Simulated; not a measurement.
# CeB6, PBE +U: a self-consistent calculation at fixed positions

Program: an electronic-structure code (development build), plane waves with its own PAW datasets. The cell is strained, with displaced atoms. It was generated, and needn't be a real material.

## Input

Lengths are in Å, energies in eV and positions fractional. Keys for the starting density, mixing and convergence are left out.

```yaml
crystal:
  lattice:
    - [4.103446, 0.005271, -0.004284]
    - [0.005271, 4.088433, 0.005893]
    - [-0.004284, 0.005893, 4.108049]
  atoms:
    - { symbol: Ce, position: [0.564763, 0.524555, 0.50242], spin: 1.0 }
    - { symbol: B, position: [0.007385, 0.977172, 0.25869] }
    - { symbol: B, position: [0.047577, 0.984016, 0.655789] }
    - { symbol: B, position: [0.326939, 0.98843, 0.007712] }
    - { symbol: B, position: [0.690793, 0.025927, 0.031782] }
    - { symbol: B, position: [0.017559, 0.317349, 0.997338] }
    - { symbol: B, position: [0.972838, 0.742368, 0.021739] }
kpoints:
  mp_grid: { grid: [5, 5, 5], shift: [0.5, 0.5, 0.5] }
magnetization:
  spin_polarized: true
scf:
  occupations: { method: fermi_dirac }
hamiltonian:
  pseudopotentials: { kind: paw }
  xc: pbe
  hubbard:
    projectors: all-electron-ortho-atomic
    sites: [{ species: Ce, l: f, u_eff: 2.56 }]
basis:
  ecutwfc: 420
```

## Result

- Free energy: -7511.0913 eV per cell, -1073.0130 eV per atom (its zero depends on the PAW datasets)
- Energy extrapolated to zero smearing: -7511.0682 eV per cell
- Valence electrons: 30
- k-points at the start of the run: 63
- Spin: collinear
- Total spin moment of the cell: about 1.1 μB

Electrons near each atom are the smooth valence density's integral over a sphere (radii in Å: Ce 1.40, B 1.15). The spheres may overlap, only waves up to 11 Å⁻¹ are summed, and the values aren't ionic charges. The spin moments are the program's own, from other spheres that don't overlap.

| Atom | Electrons | Spin moment, μB |
|---|---|---|
| Ce 1 | 9.35 | 0.96 |
| B 2 | 4.30 | 0.00 |
| B 3 | 3.21 | 0.00 |
| B 4 | 3.69 | 0.00 |
| B 5 | 3.82 | 0.00 |
| B 6 | 3.30 | 0.00 |
| B 7 | 4.05 | 0.00 |

Eigenvalues of the Hubbard occupation matrices (spin up; spin down):

- Ce 1 4f: 0.01 0.02 0.02 0.02 0.03 0.03 0.97; 0.01 0.01 0.01 0.01 0.02 0.02 0.03

Long-wave Fourier components of the smooth valence density, as the integral over the cell of the density times exp(-iG·r), in electrons:

| h k l | d, Å | Re | Im |
|---|---|---|---|
| 0 0 1 | 4.108 | -0.10 | -1.04 |
| 1 0 0 | 4.103 | -0.04 | 2.33 |
| 0 1 0 | 4.088 | 0.29 | 1.60 |
| 1 0 -1 | 2.906 | 4.25 | -0.87 |
| 0 1 1 | 2.902 | 5.77 | -1.45 |
| 1 0 1 | 2.900 | 5.16 | -1.82 |
| 1 1 0 | 2.900 | 4.49 | -2.12 |
| 0 1 -1 | 2.894 | 5.21 | 0.01 |
| 1 -1 0 | 2.893 | 5.06 | -2.01 |
| 1 1 1 | 2.370 | -3.60 | 1.64 |
| 1 -1 -1 | 2.369 | -4.43 | 0.96 |
| 1 1 -1 | 2.369 | -4.77 | 1.94 |
| 1 -1 1 | 2.361 | -4.26 | 0.60 |
| 0 0 2 | 2.054 | 3.24 | -1.09 |

This state isn't known to be the ground state. An open f shell has many self-consistent states, and a run often ends in a higher one.
